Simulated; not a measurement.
# PdN6Cs2, PBE: a self-consistent calculation at fixed positions

Program: an electronic-structure code (development build), plane waves with its own PAW datasets. The cell is a known structure type with other elements put in, then strained and with its atoms displaced. It was generated, and needn't be a real material.

## Input

Lengths are in Å, energies in eV and positions fractional. Keys for the starting density, mixing and convergence are left out.

```yaml
crystal:
  lattice:
    - [0.065205, 4.240188, 4.077246]
    - [4.174339, 0.081769, 4.060683]
    - [4.133632, 4.182918, 0.122475]
  atoms:
    - { symbol: Pd, position: [0.005564, 0.988748, 0.990484] }
    - { symbol: "N", position: [0.760153, 0.192521, 0.237981] }
    - { symbol: "N", position: [0.228098, 0.781024, 0.220242] }
    - { symbol: "N", position: [0.191548, 0.761238, 0.812739] }
    - { symbol: "N", position: [0.802783, 0.249366, 0.767045] }
    - { symbol: "N", position: [0.231251, 0.209864, 0.782031] }
    - { symbol: "N", position: [0.799415, 0.7791, 0.221414] }
    - { symbol: Cs, position: [0.275172, 0.227563, 0.261065] }
    - { symbol: Cs, position: [0.72516, 0.764488, 0.781754] }
kpoints:
  mp_grid: { grid: [4, 4, 4], shift: [0.5, 0.5, 0.5] }
magnetization:
  spin_polarized: false
scf:
  occupations: { method: gaussian, width: 0.0152 }
  lower_state_search: "off"
hamiltonian:
  pseudopotentials: { kind: paw }
  xc: pbe
basis:
  ecutwfc: 420
```

## Result

- Free energy: -20592.3847 eV per cell, -2288.0427 eV per atom (its zero depends on the PAW datasets)
- Energy extrapolated to zero smearing: -20592.3839 eV per cell
- Valence electrons: 66
- k-points at the start of the run: 32
- Spin: not polarised

Electrons near each atom are the smooth valence density's integral over a sphere (radii in Å: Pd 1.40, N 1.02, Cs 1.40). The spheres may overlap, only waves up to 11 Å⁻¹ are summed, and the values aren't ionic charges.

| Atom | Electrons |
|---|---|
| Pd 1 | 20.32 |
| N 2 | 4.56 |
| N 3 | 4.54 |
| N 4 | 4.84 |
| N 5 | 4.66 |
| N 6 | 4.62 |
| N 7 | 4.87 |
| Cs 8 | 6.74 |
| Cs 9 | 6.74 |

Long-wave Fourier components of the smooth valence density, as its integral over the cell times exp(-iG·r), in electrons:

| h k l | d, Å | Re | Im |
|---|---|---|---|
| 1 1 1 | 4.837 | 20.6 | 1.20 |
| 1 0 0 | 4.734 | 18.3 | -0.62 |
| 0 1 0 | 4.710 | 20.1 | 1.29 |
| 0 0 1 | 4.645 | 19.8 | 0.53 |
| 1 0 1 | 4.169 | 12.8 | 1.14 |
| 0 1 1 | 4.120 | 13.0 | 2.63 |
| 1 1 0 | 4.005 | 12.3 | 1.51 |
| 2 1 1 | 2.938 | 11.7 | 4.38 |
| 1 1 2 | 2.938 | 11.2 | 0.63 |
| 1 -1 0 | 2.923 | 10.9 | -2.22 |
| 1 2 1 | 2.910 | 11.2 | -1.64 |
| 0 1 -1 | 2.840 | 10.2 | 3.43 |
| 1 0 -1 | 2.835 | 10.9 | -2.53 |
| 2 1 2 | 2.536 | 8.86 | 1.92 |

This state isn't known to be the ground state.
